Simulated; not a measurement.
# Ge2Cl6Rb2, PBE: a self-consistent calculation at fixed positions

Program: an electronic-structure code (development build), plane waves with its own PAW datasets. The cell is disordered. It was generated, and needn't be a real material.

## Input

Lengths are in Å, energies in eV and positions fractional. Keys for the starting density, mixing and convergence are left out.

```yaml
crystal:
  lattice:
    - [6.398733, -0.287732, -1.504112]
    - [-0.210513, 7.816059, -0.129436]
    - [0.502839, 0.505482, 6.209513]
  atoms:
    - { symbol: Ge, position: [0.20045, 0.193008, 0.864514] }
    - { symbol: Ge, position: [0.768433, 0.685466, 0.723158] }
    - { symbol: Cl, position: [0.452785, 0.914586, 0.001769] }
    - { symbol: Cl, position: [0.832436, 0.192652, 0.068513] }
    - { symbol: Cl, position: [0.858097, 0.878988, 0.309792] }
    - { symbol: Cl, position: [0.782422, 0.556385, 0.152463] }
    - { symbol: Cl, position: [0.277116, 0.974763, 0.588244] }
    - { symbol: Cl, position: [0.201587, 0.20083, 0.283974] }
    - { symbol: Rb, position: [0.230771, 0.573359, 0.529989] }
    - { symbol: Rb, position: [0.702587, 0.23363, 0.546164] }
kpoints:
  mp_grid: { grid: [3, 3, 3], shift: [0.5, 0.0, 0.5] }
magnetization:
  spin_polarized: false
scf:
  occupations: { method: fermi_dirac }
  lower_state_search: "off"
hamiltonian:
  pseudopotentials: { kind: paw }
  xc: pbe
total_charge: -1
basis:
  ecutwfc: 420
```

## Result

- Free energy: -21600.5750 eV per cell, -2160.0575 eV per atom (its zero depends on the PAW datasets)
- Energy extrapolated to zero smearing: -21600.4156 eV per cell
- Valence electrons: 89
- k-points at the start of the run: 14
- Spin: not polarised

Electrons near each atom are the smooth valence density's integral over a sphere (radii in Å: Ge 1.40, Cl 1.28, Rb 1.40). The spheres may overlap, only waves up to 11 Å⁻¹ are summed, and the values aren't ionic charges.

| Atom | Electrons |
|---|---|
| Ge 1 | 12.36 |
| Ge 2 | 12.34 |
| Cl 3 | 6.12 |
| Cl 4 | 6.19 |
| Cl 5 | 6.14 |
| Cl 6 | 6.15 |
| Cl 7 | 6.22 |
| Cl 8 | 6.23 |
| Rb 9 | 7.47 |
| Rb 10 | 7.47 |

Long-wave Fourier components of the smooth valence density, as its integral over the cell times exp(-iG·r), in electrons:

| h k l | d, Å | Re | Im |
|---|---|---|---|
| 0 1 0 | 7.792 | 8.03 | -5.53 |
| 1 0 0 | 6.492 | 7.08 | 2.88 |
| 0 0 1 | 6.169 | -1.26 | 8.99 |
| 1 -1 0 | 5.135 | 13.2 | -6.87 |
| 0 1 1 | 4.966 | 1.78 | -9.12 |
| 1 1 0 | 4.853 | -18.6 | -14.8 |
| 1 0 -1 | 4.847 | -4.17 | 4.65 |
| 0 1 -1 | 4.717 | 9.07 | -6.08 |
| 1 -1 -1 | 4.281 | -0.66 | -3.42 |
| 1 0 1 | 4.172 | 4.07 | -2.54 |
| 1 1 -1 | 3.968 | -17.0 | -4.33 |
| 0 2 0 | 3.896 | -14.6 | -18.8 |
| 1 -1 1 | 3.680 | 10.6 | 8.70 |
| 1 1 1 | 3.676 | -2.28 | -24.4 |

This state isn't known to be the ground state.
